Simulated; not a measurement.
# Zr12Ir4, r2SCAN: a self-consistent calculation at fixed positions

Program: an electronic-structure code (development build), plane waves with its own PAW datasets. The cell is strained, with displaced atoms. It was generated, and needn't be a real material.

## Input

Lengths are in Å, energies in eV and positions fractional. Keys for the starting density, mixing and convergence are left out.

```yaml
crystal:
  lattice:
    - [0.017256, 0.068278, 5.57572]
    - [5.336688, -5.295506, 2.739253]
    - [5.447106, 5.423181, -2.706375]
  atoms:
    - { symbol: Zr, position: [0.536933, 0.997777, 0.577006] }
    - { symbol: Zr, position: [0.447773, 0.603689, 0.009338] }
    - { symbol: Zr, position: [0.958876, 0.994426, 0.416884] }
    - { symbol: Zr, position: [0.028235, 0.414673, 0.993966] }
    - { symbol: Ir, position: [0.989035, 0.273073, 0.286838] }
    - { symbol: Ir, position: [0.702786, 0.305217, 0.708379] }
    - { symbol: Ir, position: [0.001568, 0.699618, 0.713675] }
    - { symbol: Ir, position: [0.297305, 0.71311, 0.274422] }
    - { symbol: Zr, position: [0.507938, 0.349202, 0.364865] }
    - { symbol: Zr, position: [0.135416, 0.358902, 0.645419] }
    - { symbol: Zr, position: [0.485238, 0.645737, 0.633878] }
    - { symbol: Zr, position: [0.844667, 0.657436, 0.3477] }
    - { symbol: Zr, position: [0.388879, 0.979412, 0.202398] }
    - { symbol: Zr, position: [0.663784, 0.198208, 0.003116] }
    - { symbol: Zr, position: [0.155633, 0.993298, 0.809123] }
    - { symbol: Zr, position: [0.825471, 0.83965, 0.995151] }
kpoints:
  mp_grid: { grid: [4, 3, 3], shift: [0.0, 0.5, 0.5] }
magnetization:
  spin_polarized: false
scf:
  occupations: { method: fermi_dirac, width: 0.0775 }
  lower_state_search: "off"
hamiltonian:
  pseudopotentials: { kind: paw }
  xc: r2scan
basis:
  ecutwfc: 500
```

## Result

- Free energy: -98143.3291 eV per cell, -6133.9581 eV per atom (its zero depends on the PAW datasets)
- Energy extrapolated to zero smearing: -98143.1618 eV per cell
- Valence electrons: 212
- k-points at the start of the run: 19
- Spin: not polarised

Electrons near each atom are the smooth valence density's integral over a sphere (radii in Å: Zr 1.40, Ir 1.40). The spheres may overlap, only waves up to 11 Å⁻¹ are summed, and the values aren't ionic charges.

| Atom | Electrons |
|---|---|
| Zr 1 | 10.11 |
| Zr 2 | 10.20 |
| Zr 3 | 10.20 |
| Zr 4 | 10.05 |
| Ir 5 | 16.19 |
| Ir 6 | 16.26 |
| Ir 7 | 16.22 |
| Ir 8 | 16.33 |
| Zr 9 | 10.08 |
| Zr 10 | 10.11 |
| Zr 11 | 10.12 |
| Zr 12 | 10.10 |
| Zr 13 | 10.26 |
| Zr 14 | 10.21 |
| Zr 15 | 10.07 |
| Zr 16 | 10.14 |

Long-wave Fourier components of the smooth valence density, as its integral over the cell times exp(-iG·r), in electrons:

| h k l | d, Å | Re | Im |
|---|---|---|---|
| 0 0 1 | 7.715 | -9.37 | -1.39 |
| 0 1 0 | 7.536 | -7.28 | 2.63 |
| 0 1 -1 | 5.391 | -2.23 | 6.29 |
| 0 1 1 | 5.391 | 1.05 | -3.13 |
| 1 0 0 | 5.001 | 10.4 | 3.56 |
| 1 1 0 | 4.963 | 16.6 | -2.72 |
| 1 0 -1 | 4.940 | 11.5 | -3.21 |
| 1 1 -1 | 4.904 | 15.5 | 1.84 |
| 0 0 2 | 3.858 | -24.0 | -1.54 |
| 0 2 0 | 3.768 | -24.2 | 3.82 |
| 1 0 1 | 3.712 | -9.84 | 5.03 |
| 1 1 1 | 3.696 | -13.8 | -0.90 |
| 1 -1 0 | 3.662 | -17.8 | 2.90 |
| 1 0 -2 | 3.638 | -12.2 | -0.38 |

This state isn't known to be the ground state.
